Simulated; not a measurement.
# BaHGa2, Hartree-Fock: a self-consistent calculation at fixed positions

Program: an electronic-structure code (development build), plane waves with its own PAW datasets. The cell is a known structure type with other elements put in, then strained and with its atoms displaced. It was generated, and needn't be a real material.

## Input

Lengths are in Å, energies in eV and positions fractional. Keys for the starting density, mixing and convergence are left out.

```yaml
crystal:
  lattice:
    - [4.436909, -0.031699, -0.014577]
    - [-2.245907, 3.842294, 0.00954]
    - [-0.017861, 0.003185, 5.375767]
  atoms:
    - { symbol: Ba, position: [0.05687, 0.020487, 0.02099] }
    - { symbol: H, position: [0.634832, 0.332967, 0.88626] }
    - { symbol: Ga, position: [0.327534, 0.640537, 0.425833] }
    - { symbol: Ga, position: [0.687663, 0.355841, 0.542325] }
kpoints:
  mp_grid: { grid: [3, 3, 2], shift: [0, 0, 0] }
magnetization:
  spin_polarized: false
scf:
  occupations: { method: fermi_dirac, width: 0.0812 }
hamiltonian:
  pseudopotentials: { kind: paw }
  xc: hf
basis:
  ecutwfc: 420
```

## Result

The hybrid ran on the mesh above. Its free energy and density were then corrected to a 5×5×4 mesh, by adding the change that a PBE run showed between the two meshes.

- Free energy: -13387.0812 eV per cell, -3346.7703 eV per atom (its zero depends on the PAW datasets)
- Valence electrons: 37
- k-points at the start of the run: 10
- Spin: not polarised

Electrons near each atom are the smooth valence density's integral over a sphere (radii in Å: Ba 1.40, H 0.66, Ga 1.40). The spheres may overlap, only waves up to 11 Å⁻¹ are summed, and the values aren't ionic charges.

| Atom | Electrons |
|---|---|
| Ba 1 | 7.34 |
| H 2 | 0.69 |
| Ga 3 | 12.02 |
| Ga 4 | 11.93 |

Long-wave Fourier components of the smooth valence density, as its integral over the cell times exp(-iG·r), in electrons:

| h k l | d, Å | Re | Im |
|---|---|---|---|
| 0 0 1 | 5.376 | -13.7 | -2.47 |
| 1 -1 0 | 3.862 | -4.50 | -1.24 |
| 0 1 0 | 3.826 | -8.46 | -1.38 |
| 1 0 0 | 3.814 | -4.73 | -0.81 |
| 1 -1 -1 | 3.146 | 4.51 | -1.06 |
| 1 -1 1 | 3.127 | 17.3 | -1.40 |
| 0 1 1 | 3.119 | 19.6 | 0.12 |
| 1 0 -1 | 3.118 | 16.7 | -2.05 |
| 0 1 -1 | 3.116 | 8.42 | -0.75 |
| 1 0 1 | 3.103 | 3.67 | -1.41 |
| 0 0 2 | 2.688 | 15.1 | 2.46 |
| 1 -2 0 | 2.225 | 16.8 | -1.09 |
| 2 -1 0 | 2.218 | 16.6 | -2.21 |
| 1 -1 -2 | 2.213 | 4.88 | -1.02 |

This state isn't known to be the ground state.
